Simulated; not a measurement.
# ReBa2O6Hf, r2SCAN +U: a self-consistent calculation at fixed positions

Program: an electronic-structure code (development build), plane waves with its own PAW datasets. The cell is a known structure type with other elements put in, then strained and with its atoms displaced. It was generated, and needn't be a real material.

## Input

Lengths are in Å, energies in eV and positions fractional. Keys for the starting density, mixing and convergence are left out.

```yaml
crystal:
  lattice:
    - [-0.059195, 5.807941, 0.048549]
    - [5.625914, -0.059195, 0.019179]
    - [2.769738, 2.839893, -4.140024]
  atoms:
    - { symbol: Re, position: [0.000609, 0.987089, 0.982604] }
    - { symbol: Ba, position: [0.757963, 0.27292, 0.500682] }
    - { symbol: Ba, position: [0.241562, 0.73666, 0.52659] }
    - { symbol: O, position: [0.26054, 0.203759, 0.999722] }
    - { symbol: O, position: [0.221935, 0.790527, 0.952135] }
    - { symbol: O, position: [0.730612, 0.800861, 0.000493] }
    - { symbol: O, position: [0.77984, 0.242034, 0.047319] }
    - { symbol: O, position: [0.210463, 0.243106, 0.531894] }
    - { symbol: O, position: [0.729105, 0.783901, 0.470338] }
    - { symbol: Hf, position: [0.486124, 0.518671, 0.972017] }
kpoints:
  mp_grid: { grid: [4, 4, 4], shift: [0.0, 0.5, 0.0] }
magnetization:
  spin_polarized: false
scf:
  occupations: { method: cold, width: 0.2532 }
  lower_state_search: "off"
hamiltonian:
  pseudopotentials: { kind: paw }
  xc: r2scan
  hubbard: { projectors: atomic, sites: [{ species: Re, l: d, u_eff: 3.97 }] }
basis:
  ecutwfc: 500
```

## Result

- Free energy: -41959.8721 eV per cell, -4195.9872 eV per atom (its zero depends on the PAW datasets)
- Energy extrapolated to zero smearing: -41959.8687 eV per cell
- Valence electrons: 97
- k-points at the start of the run: 32
- Spin: not polarised

Electrons near each atom are the smooth valence density's integral over a sphere (radii in Å: Re 1.40, Ba 1.40, O 0.95, Hf 1.40). The spheres may overlap, only waves up to 11 Å⁻¹ are summed, and the values aren't ionic charges.

| Atom | Electrons |
|---|---|
| Re 1 | 15.37 |
| Ba 2 | 7.44 |
| Ba 3 | 7.45 |
| O 4 | 5.79 |
| O 5 | 5.97 |
| O 6 | 5.86 |
| O 7 | 5.73 |
| O 8 | 5.79 |
| O 9 | 5.76 |
| Hf 10 | 24.09 |

Eigenvalues of the Hubbard occupation matrices (for one spin):

- Re 1 5d: 0.59 0.62 0.64 0.65 0.90

Long-wave Fourier components of the smooth valence density, as its integral over the cell times exp(-iG·r), in electrons:

| h k l | d, Å | Re | Im |
|---|---|---|---|
| 1 0 0 | 4.804 | -7.84 | -1.76 |
| 1 0 1 | 4.730 | -3.58 | -4.14 |
| 0 1 0 | 4.680 | -5.14 | 2.99 |
| 0 1 1 | 4.650 | -7.49 | 0.74 |
| 0 0 1 | 4.173 | 30.0 | 5.76 |
| 1 -1 0 | 4.083 | 29.5 | 5.20 |
| 1 1 1 | 3.999 | 29.6 | 5.89 |
| 1 -1 -1 | 2.928 | 22.2 | -3.29 |
| 1 1 0 | 2.911 | 22.6 | -2.10 |
| 1 -1 1 | 2.909 | 22.7 | 3.53 |
| 2 0 1 | 2.903 | 22.9 | 8.97 |
| 1 1 2 | 2.864 | 19.3 | 4.71 |
| 0 2 1 | 2.812 | 22.6 | 0.65 |
| 1 0 -1 | 2.526 | -12.9 | 0.15 |

This state isn't known to be the ground state.
